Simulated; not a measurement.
# HoSc3Ce4B4, PBE: a self-consistent calculation at fixed positions

Program: an electronic-structure code (development build), plane waves with its own PAW datasets. The cell is a crystal's, with a point defect. It was generated, and needn't be a real material.

## Input

Lengths are in Å, energies in eV and positions fractional. Keys for the starting density, mixing and convergence are left out.

```yaml
crystal:
  lattice:
    - [0.009449, 8.096814, 0.038353]
    - [4.118125, 0.004725, -0.019501]
    - [2.097249, 1.991338, -7.482123]
  atoms:
    - { symbol: Ho, position: [0.237426, 0.977381, 0.00754] }
    - { symbol: Sc, position: [0.744512, 0.001665, 0.012948] }
    - { symbol: Sc, position: [0.998418, 0.521045, 0.995092] }
    - { symbol: Sc, position: [0.492723, 0.480381, 0.005145] }
    - { symbol: Ce, position: [0.158166, 0.321538, 0.351574] }
    - { symbol: Ce, position: [0.672389, 0.344664, 0.354412] }
    - { symbol: Ce, position: [0.34421, 0.683814, 0.642583] }
    - { symbol: Ce, position: [0.835023, 0.683981, 0.648706] }
    - { symbol: B, position: [0.06176, 0.12895, 0.744655] }
    - { symbol: B, position: [0.569684, 0.129254, 0.754169] }
    - { symbol: B, position: [0.438016, 0.867841, 0.258286] }
    - { symbol: B, position: [0.942159, 0.863652, 0.236801] }
kpoints:
  mp_grid: { grid: [3, 5, 3], shift: [0.0, 0.0, 0.0] }
magnetization:
  spin_polarized: false
scf:
  occupations: { method: fermi_dirac }
  lower_state_search: "off"
hamiltonian:
  pseudopotentials: { kind: paw }
  xc: pbe
basis:
  ecutwfc: 420
```

## Result

- Free energy: -44649.5110 eV per cell, -3720.7926 eV per atom (its zero depends on the PAW datasets)
- Energy extrapolated to zero smearing: -44648.8476 eV per cell
- Valence electrons: 114
- k-points at the start of the run: 23
- Spin: not polarised

Electrons near each atom are the smooth valence density's integral over a sphere (radii in Å: Ho 1.40, Sc 1.40, Ce 1.40, B 1.15). The spheres may overlap, only waves up to 11 Å⁻¹ are summed, and the values aren't ionic charges.

| Atom | Electrons |
|---|---|
| Ho 1 | 19.24 |
| Sc 2 | 9.65 |
| Sc 3 | 9.72 |
| Sc 4 | 9.65 |
| Ce 5 | 9.35 |
| Ce 6 | 9.35 |
| Ce 7 | 9.33 |
| Ce 8 | 9.33 |
| B 9 | 2.43 |
| B 10 | 2.43 |
| B 11 | 2.44 |
| B 12 | 2.51 |

Long-wave Fourier components of the smooth valence density, as its integral over the cell times exp(-iG·r), in electrons:

| h k l | d, Å | Re | Im |
|---|---|---|---|
| 1 0 0 | 7.834 | 1.58 | -8.91 |
| 0 0 1 | 7.481 | 24.5 | -1.83 |
| 1 0 1 | 6.258 | 0.93 | -9.88 |
| 1 0 -1 | 4.835 | 1.77 | -8.84 |
| 0 1 1 | 3.980 | 2.49 | 1.59 |
| 0 1 0 | 3.961 | 1.53 | 3.05 |
| 2 0 0 | 3.917 | -14.5 | -2.02 |
| 2 0 1 | 3.898 | -13.7 | -0.74 |
| 1 0 2 | 3.766 | 0.11 | -7.73 |
| 0 0 2 | 3.741 | 23.3 | -2.93 |
| 1 1 1 | 3.648 | 1.91 | -4.63 |
| 1 -1 0 | 3.634 | -0.73 | -9.54 |
| 1 -1 -1 | 3.456 | -0.89 | -9.28 |
| 1 1 0 | 3.443 | 3.08 | -6.94 |

This state isn't known to be the ground state.
